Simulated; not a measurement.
# Br6Ir2, a composed functional: a self-consistent calculation at fixed positions

Program: an electronic-structure code (development build), plane waves with its own PAW datasets. The cell is disordered. It was generated, and needn't be a real material.

## Input

Lengths are in Å, energies in eV and positions fractional. Keys for the starting density, mixing and convergence are left out.

```yaml
crystal:
  lattice:
    - [7.00415, -0.152016, -0.105208]
    - [-0.046731, 5.75132, -0.013673]
    - [-0.96193, -0.061344, 5.624847]
  atoms:
    - { symbol: Br, position: [0.384341, 0.027251, 0.465677] }
    - { symbol: Br, position: [0.83334, 0.833545, 0.372512] }
    - { symbol: Br, position: [0.989282, 0.324911, 0.371065] }
    - { symbol: Br, position: [0.790594, 0.990334, 0.868326] }
    - { symbol: Ir, position: [0.435773, 0.306238, 0.928091] }
    - { symbol: Ir, position: [0.167923, 0.723855, 0.073404] }
    - { symbol: Br, position: [0.495362, 0.524118, 0.43225] }
    - { symbol: Br, position: [0.82685, 0.484963, 0.792473] }
kpoints:
  mp_grid: { grid: [3, 3, 3], shift: [0.0, 0.0, 0.0] }
magnetization:
  spin_polarized: false
scf:
  occupations: { method: gaussian, width: 0.2405 }
  lower_state_search: "off"
hamiltonian:
  pseudopotentials: { kind: paw }
  xc:
    exchange: { pbe: { weight: 1.0, kappa: 0.503, mu: 0.1013 } }
    correlation: lyp
basis:
  ecutwfc: 420
```

## Result

- Free energy: -39738.9694 eV per cell, -4967.3712 eV per atom (its zero depends on the PAW datasets)
- Energy extrapolated to zero smearing: -39738.7469 eV per cell
- Valence electrons: 76
- k-points at the start of the run: 14
- Spin: not polarised

Electrons near each atom are the smooth valence density's integral over a sphere (radii in Å: Br 1.40, Ir 1.40). The spheres may overlap, only waves up to 11 Å⁻¹ are summed, and the values aren't ionic charges.

| Atom | Electrons |
|---|---|
| Br 1 | 5.86 |
| Br 2 | 5.84 |
| Br 3 | 5.84 |
| Br 4 | 5.85 |
| Ir 5 | 15.26 |
| Ir 6 | 15.26 |
| Br 7 | 5.84 |
| Br 8 | 5.87 |

Long-wave Fourier components of the smooth valence density, as the integral over the cell of the density times exp(-iG·r), in electrons:

| h k l | d, Å | Re | Im |
|---|---|---|---|
| 1 0 0 | 6.885 | -3.65 | -6.89 |
| 0 1 0 | 5.748 | -7.07 | 0.23 |
| 0 0 1 | 5.609 | 13.2 | -2.17 |
| 1 0 -1 | 4.802 | 6.98 | -2.95 |
| 1 -1 0 | 4.485 | -0.51 | -12.1 |
| 1 1 0 | 4.343 | 5.09 | 18.0 |
| 0 1 -1 | 4.050 | -15.0 | 1.91 |
| 1 0 1 | 4.004 | -8.01 | -17.2 |
| 0 1 1 | 3.980 | 6.11 | -0.47 |
| 1 -1 -1 | 3.699 | -8.99 | -14.5 |
| 1 1 -1 | 3.671 | 11.8 | 24.6 |
| 2 0 0 | 3.442 | 2.51 | 10.1 |
| 1 -1 1 | 3.335 | -0.40 | -4.12 |
| 1 1 1 | 3.238 | 6.98 | 15.6 |

This state isn't known to be the ground state.
